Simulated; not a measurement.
# Pd2H8K4, a composed functional: a self-consistent calculation at fixed positions

Program: an electronic-structure code (development build), plane waves with its own PAW datasets. The cell is a known structure type with other elements put in, then strained and with its atoms displaced. It was generated, and needn't be a real material.

## Input

Lengths are in Å, energies in eV and positions fractional. Keys for the starting density, mixing and convergence are left out.

```yaml
crystal:
  lattice:
    - [5.564004, 0.001585, -0.005143]
    - [0.001585, 5.565697, -0.003083]
    - [-0.007449, -0.004466, 8.073613]
  atoms:
    - { symbol: Pd, position: [0.014194, 0.992721, 0.007157] }
    - { symbol: Pd, position: [0.514815, 0.50036, 0.481201] }
    - { symbol: H, position: [0.183909, 0.186461, 0.001284] }
    - { symbol: H, position: [0.296446, 0.689694, 0.501212] }
    - { symbol: H, position: [0.797968, 0.825402, 0.013613] }
    - { symbol: H, position: [0.697837, 0.289072, 0.510153] }
    - { symbol: H, position: [0.994128, 0.04294, 0.202483] }
    - { symbol: H, position: [0.510692, 0.48288, 0.696423] }
    - { symbol: H, position: [0.497519, 0.497916, 0.322719] }
    - { symbol: H, position: [0.985652, 0.999604, 0.798363] }
    - { symbol: K, position: [0.025802, 0.495423, 0.245539] }
    - { symbol: K, position: [0.980416, 0.505617, 0.739335] }
    - { symbol: K, position: [0.503249, 0.002142, 0.254068] }
    - { symbol: K, position: [0.489057, 0.989077, 0.740272] }
kpoints:
  mp_grid: { grid: [3, 3, 3], shift: [0.0, 0.0, 0.5] }
magnetization:
  spin_polarized: false
scf:
  occupations: { method: gaussian, width: 0.052 }
  lower_state_search: "off"
hamiltonian:
  pseudopotentials: { kind: paw }
  xc:
    exchange: { pbe: { weight: 1.0, kappa: 0.578, mu: 0.1265 } }
    correlation: { pbe: { weight: 1.0, beta: 0.085 } }
basis:
  ecutwfc: 420
```

## Result

- Free energy: -19950.7498 eV per cell, -1425.0536 eV per atom (its zero depends on the PAW datasets)
- Energy extrapolated to zero smearing: -19950.7498 eV per cell
- Valence electrons: 80
- k-points at the start of the run: 14
- Spin: not polarised

Electrons near each atom are the smooth valence density's integral over a sphere (radii in Å: Pd 1.40, H 0.66, K 1.40). The spheres may overlap, only waves up to 11 Å⁻¹ are summed, and the values aren't ionic charges.

| Atom | Electrons |
|---|---|
| Pd 1 | 17.96 |
| Pd 2 | 18.05 |
| H 3 | 0.81 |
| H 4 | 0.68 |
| H 5 | 0.74 |
| H 6 | 0.70 |
| H 7 | 0.69 |
| H 8 | 0.64 |
| H 9 | 1.03 |
| H 10 | 0.65 |
| K 11 | 7.85 |
| K 12 | 7.83 |
| K 13 | 7.84 |
| K 14 | 7.83 |

Long-wave Fourier components of the smooth valence density, as the integral over the cell of the density times exp(-iG·r), in electrons:

| h k l | d, Å | Re | Im |
|---|---|---|---|
| 0 0 1 | 8.074 | -1.06 | -2.76 |
| 0 1 0 | 5.566 | 0.17 | 0.78 |
| 1 0 0 | 5.564 | -0.05 | -0.36 |
| 1 0 -1 | 4.585 | 33.5 | -3.68 |
| 0 1 -1 | 4.585 | 32.8 | -0.41 |
| 0 1 1 | 4.580 | 30.8 | 1.56 |
| 1 0 1 | 4.577 | 30.9 | -1.65 |
| 0 0 2 | 4.037 | 3.28 | 0.34 |
| 1 1 0 | 3.936 | 6.94 | -2.24 |
| 1 -1 0 | 3.934 | 6.69 | -2.51 |
| 1 1 -1 | 3.541 | -4.05 | 2.45 |
| 1 -1 -1 | 3.537 | 1.49 | 1.87 |
| 1 -1 1 | 3.536 | 5.77 | -2.45 |
| 1 1 1 | 3.535 | -0.32 | -1.35 |

This state isn't known to be the ground state.
